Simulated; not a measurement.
# Rh, PBE with spin-orbit coupling: a self-consistent calculation at fixed positions

Program: an electronic-structure code (development build), plane waves with its own PAW datasets. The cell is a known structure type with other elements put in, at an estimated volume. It was generated, and needn't be a real material.

## Input

Lengths are in Å, energies in eV and positions fractional. Keys for the starting density, mixing and convergence are left out.

```yaml
crystal:
  lattice:
    - [0.0, 1.878674, 1.878674]
    - [1.878674, 0.0, 1.878674]
    - [1.878674, 1.878674, 0.0]
  atoms:
    - { symbol: Rh, position: [0.0, 0.0, 0.0] }
kpoints:
  mp_grid: { grid: [8, 8, 8], shift: [0.0, 0.0, 0.0] }
magnetization:
  noncollinear: true
  spin_orbit: true
scf:
  occupations: { method: fermi_dirac, width: 0.0125 }
hamiltonian:
  pseudopotentials: { kind: paw_fr }
  xc: pbe
basis:
  ecutwfc: 420
```

## Result

- Free energy: -6404.6258 eV per cell, -6404.6258 eV per atom (its zero depends on the PAW datasets)
- Energy extrapolated to zero smearing: -6404.6251 eV per cell
- Valence electrons: 17
- k-points at the start of the run: 29
- Spin: spinor wavefunctions, with every site's spin moment under 0.01 μB

Electrons near each atom are the smooth valence density's integral over a sphere (radii in Å: Rh 1.40). The spheres may overlap, only waves up to 11 Å⁻¹ are summed, and the values aren't ionic charges.

| Atom | Electrons |
|---|---|
| Rh 1 | 16.56 |

Long-wave Fourier components of the smooth valence density, as its integral over the cell times exp(-iG·r), in electrons:

| h k l | d, Å | Re | Im |
|---|---|---|---|
| 0 0 1 | 2.169 | 7.46 | 0.00 |
| 0 1 0 | 2.169 | 7.46 | 0.00 |
| 1 0 0 | 2.169 | 7.46 | 0.00 |
| 1 1 1 | 2.169 | 7.46 | 0.00 |
| 0 1 1 | 1.879 | 6.01 | 0.00 |
| 1 0 1 | 1.879 | 6.01 | 0.00 |
| 1 1 0 | 1.879 | 6.01 | 0.00 |
| 0 1 -1 | 1.328 | 2.70 | 0.00 |
| 1 0 -1 | 1.328 | 2.70 | 0.00 |
| 1 1 2 | 1.328 | 2.70 | 0.00 |
| 1 2 1 | 1.328 | 2.70 | 0.00 |
| 1 -1 0 | 1.328 | 2.70 | 0.00 |
| 2 1 1 | 1.328 | 2.70 | 0.00 |
| 0 1 2 | 1.133 | 1.49 | 0.00 |

This state isn't known to be the ground state.
